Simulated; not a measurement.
# SrY2NiO5, PBEsol: a self-consistent calculation at fixed positions

Program: an electronic-structure code (development build), plane waves with its own PAW datasets. The cell is a known structure type with other elements put in, at an estimated volume. It was generated, and needn't be a real material.

## Input

Lengths are in Å, energies in eV and positions fractional. Keys for the starting density, mixing and convergence are left out.

```yaml
crystal:
  lattice:
    - [0.0, 5.619756, 0.0]
    - [3.66879, 0.0, 0.0]
    - [1.834395, 2.809878, -5.522695]
  atoms:
    - { symbol: Sr, position: [0.5, 0.0, 0.0] }
    - { symbol: "Y", position: [0.2027, 0.2027, 0.5946] }
    - { symbol: "Y", position: [0.7973, 0.7973, 0.4054] }
    - { symbol: Ni, position: [0.0, 0.5, 0.0] }
    - { symbol: O, position: [0.3895, 0.6487, 0.7026] }
    - { symbol: O, position: [0.9079, 0.6487, 0.7026] }
    - { symbol: O, position: [0.6105, 0.3513, 0.2974] }
    - { symbol: O, position: [0.0921, 0.3513, 0.2974] }
    - { symbol: O, position: [0.0, 0.0, 0.0] }
kpoints:
  mp_grid: { grid: [4, 5, 3], shift: [0.0, 0.5, 0.5] }
magnetization:
  spin_polarized: false
scf:
  occupations: { method: fermi_dirac, width: 0.0953 }
  lower_state_search: "off"
hamiltonian:
  pseudopotentials: { kind: paw }
  xc: pbesol
basis:
  ecutwfc: 420
```

## Result

- Free energy: -19703.3519 eV per cell, -2189.2613 eV per atom (its zero depends on the PAW datasets)
- Energy extrapolated to zero smearing: -19703.2874 eV per cell
- Valence electrons: 80
- k-points at the start of the run: 31
- Spin: not polarised

Electrons near each atom are the smooth valence density's integral over a sphere (radii in Å: Sr 1.40, Y 1.40, Ni 1.38, O 0.95). The spheres may overlap, only waves up to 11 Å⁻¹ are summed, and the values aren't ionic charges.

| Atom | Electrons |
|---|---|
| Sr 1 | 7.99 |
| Y 2 | 9.21 |
| Y 3 | 9.21 |
| Ni 4 | 18.46 |
| O 5 | 5.67 |
| O 6 | 5.67 |
| O 7 | 5.67 |
| O 8 | 5.67 |
| O 9 | 5.82 |

Long-wave Fourier components of the smooth valence density, as its integral over the cell times exp(-iG·r), in electrons:

| h k l | d, Å | Re | Im |
|---|---|---|---|
| 0 0 1 | 5.523 | 8.87 | 0.00 |
| 1 0 0 | 5.009 | 19.9 | 0.00 |
| 1 0 1 | 5.009 | 19.9 | 0.00 |
| 0 1 0 | 3.482 | -12.2 | 0.00 |
| 0 1 1 | 3.482 | -12.2 | 0.00 |
| 1 0 -1 | 3.080 | 3.97 | 0.00 |
| 1 0 2 | 3.080 | 3.97 | 0.00 |
| 1 1 1 | 3.072 | -3.86 | 0.00 |
| 1 -1 0 | 3.072 | -3.86 | 0.00 |
| 2 0 1 | 2.810 | 14.2 | 0.00 |
| 0 0 2 | 2.761 | 10.9 | 0.00 |
| 1 1 0 | 2.685 | -20.1 | 0.00 |
| 1 1 2 | 2.685 | -20.1 | 0.00 |
| 1 -1 1 | 2.685 | -20.1 | 0.00 |

This state isn't known to be the ground state.
